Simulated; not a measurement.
# Pd4Si4La2, a composed functional: a self-consistent calculation at fixed positions

Program: an electronic-structure code (development build), plane waves with its own PAW datasets. The cell is a crystal's, with a point defect. It was generated, and needn't be a real material.

## Input

Lengths are in Å, energies in eV and positions fractional. Keys for the starting density, mixing and convergence are left out.

```yaml
crystal:
  lattice:
    - [-2.122472, 2.182276, 4.98673]
    - [4.305665, 0.017142, 0.018836]
    - [2.156756, 6.553179, -4.974657]
  atoms:
    - { symbol: Pd, position: [0.129752, 0.344862, 0.603847] }
    - { symbol: Pd, position: [0.628406, 0.253316, 0.12487] }
    - { symbol: Pd, position: [0.408743, 0.722575, 0.90061] }
    - { symbol: Si, position: [0.948731, 0.842781, 0.35084] }
    - { symbol: Si, position: [0.054989, 0.39619, 0.303943] }
    - { symbol: Si, position: [0.496482, 0.298683, 0.773326] }
    - { symbol: Si, position: [0.43405, 0.69308, 0.166477] }
    - { symbol: Pd, position: [0.951712, 0.62211, 0.712028] }
    - { symbol: La, position: [0.979044, 0.992577, 0.007498] }
    - { symbol: La, position: [0.502886, 0.955258, 0.498583] }
kpoints:
  mp_grid: { grid: [4, 5, 3], shift: [0.5, 0.5, 0.5] }
magnetization:
  spin_polarized: false
scf:
  occupations: { method: fermi_dirac }
  lower_state_search: "off"
hamiltonian:
  pseudopotentials: { kind: paw }
  xc: { exchange: r2scan, correlation: pbesol }
basis:
  ecutwfc: 500
```

## Result

- Free energy: -43095.4671 eV per cell, -4309.5467 eV per atom (its zero depends on the PAW datasets)
- Energy extrapolated to zero smearing: -43095.3881 eV per cell
- Valence electrons: 110
- k-points at the start of the run: 30
- Spin: not polarised

Electrons near each atom are the smooth valence density's integral over a sphere (radii in Å: Pd 1.40, Si 1.40, La 1.40). The spheres may overlap, only waves up to 11 Å⁻¹ are summed, and the values aren't ionic charges.

| Atom | Electrons |
|---|---|
| Pd 1 | 17.74 |
| Pd 2 | 17.58 |
| Pd 3 | 17.68 |
| Si 4 | 3.56 |
| Si 5 | 3.82 |
| Si 6 | 3.65 |
| Si 7 | 3.81 |
| Pd 8 | 17.48 |
| La 9 | 8.23 |
| La 10 | 8.22 |

Long-wave Fourier components of the smooth valence density, as the integral over the cell of the density times exp(-iG·r), in electrons:

| h k l | d, Å | Re | Im |
|---|---|---|---|
| 0 0 1 | 7.995 | 7.32 | 18.6 |
| 1 0 0 | 5.302 | 1.53 | -3.98 |
| 1 0 -1 | 4.993 | -32.8 | -6.48 |
| 1 0 1 | 4.006 | -5.38 | 23.1 |
| 0 0 2 | 3.998 | 2.41 | -19.2 |
| 0 1 0 | 3.966 | -10.8 | 0.29 |
| 1 -1 -1 | 3.941 | 5.26 | -4.19 |
| 0 1 1 | 3.809 | -10.4 | -8.45 |
| 1 -1 0 | 3.776 | -17.4 | 6.77 |
| 1 0 -2 | 3.629 | -20.1 | 6.28 |
| 0 1 -1 | 3.342 | 21.4 | 20.5 |
| 1 -1 -2 | 3.335 | 16.1 | 13.9 |
| 0 1 2 | 3.078 | -13.7 | 4.64 |
| 1 -1 1 | 3.054 | -9.62 | -4.76 |

This state isn't known to be the ground state.
